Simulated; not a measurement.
# TbBRh3, r2SCAN: a self-consistent calculation at fixed positions

Program: an electronic-structure code (development build), plane waves with its own PAW datasets. The cell is a known structure type with other elements put in, at an estimated volume. It was generated, and needn't be a real material.

## Input

Lengths are in Å, energies in eV and positions fractional. Keys for the starting density, mixing and convergence are left out.

```yaml
crystal:
  lattice:
    - [4.26562756, 0.0, 0.0]
    - [0.0, 4.26562756, 0.0]
    - [0.0, 0.0, 4.26562756]
  atoms:
    - { symbol: Tb, position: [0.0, 0.0, 0.0] }
    - { symbol: B, position: [0.5, 0.5, 0.5] }
    - { symbol: Rh, position: [0.0, 0.5, 0.5] }
    - { symbol: Rh, position: [0.5, 0.0, 0.5] }
    - { symbol: Rh, position: [0.5, 0.5, 0.0] }
kpoints:
  mp_grid: { grid: [4, 4, 4], shift: [0.5, 0.5, 0.5] }
magnetization:
  spin_polarized: true
scf:
  occupations: { method: fermi_dirac }
hamiltonian:
  pseudopotentials: { kind: paw }
  xc: r2scan
basis:
  ecutwfc: 500
```

## Result

- Free energy: -29363.2784 eV per cell, -5872.6557 eV per atom (its zero depends on the PAW datasets)
- Energy extrapolated to zero smearing: -29363.2173 eV per cell
- Valence electrons: 73
- k-points at the start of the run: 32 (the crystal's symmetry wasn't imposed)
- Spin: collinear
- Total spin moment of the cell: about 6.0 μB

Electrons near each atom are the smooth valence density's integral over a sphere (radii in Å: Tb 1.40, B 1.15, Rh 1.40). The spheres may overlap, only waves up to 11 Å⁻¹ are summed, and the values aren't ionic charges. The spin moments are the program's own, from other spheres that don't overlap.

| Atom | Electrons | Spin moment, μB |
|---|---|---|
| Tb 1 | 16.72 | 6.08 |
| B 2 | 3.22 | 0.01 |
| Rh 3 | 16.39 | -0.07 |
| Rh 4 | 16.39 | -0.07 |
| Rh 5 | 16.39 | -0.07 |

Long-wave Fourier components of the smooth valence density, as its integral over the cell times exp(-iG·r), in electrons:

| h k l | d, Å | Re | Im |
|---|---|---|---|
| 0 0 1 | 4.266 | -1.09 | 0.00 |
| 0 1 0 | 4.266 | -1.09 | 0.00 |
| 1 0 0 | 4.266 | -1.09 | 0.00 |
| 0 1 1 | 3.016 | 2.04 | 0.00 |
| 0 1 -1 | 3.016 | 2.04 | 0.00 |
| 1 0 1 | 3.016 | 2.04 | 0.00 |
| 1 0 -1 | 3.016 | 2.04 | 0.00 |
| 1 1 0 | 3.016 | 2.04 | 0.00 |
| 1 -1 0 | 3.016 | 2.04 | 0.00 |
| 1 1 1 | 2.463 | 35.1 | 0.00 |
| 1 1 -1 | 2.463 | 35.1 | 0.00 |
| 1 -1 1 | 2.463 | 35.1 | 0.00 |
| 1 -1 -1 | 2.463 | 35.1 | 0.00 |
| 0 0 2 | 2.133 | 30.8 | 0.00 |

This state isn't known to be the ground state. An open f shell has many self-consistent states, and a run often ends in a higher one.
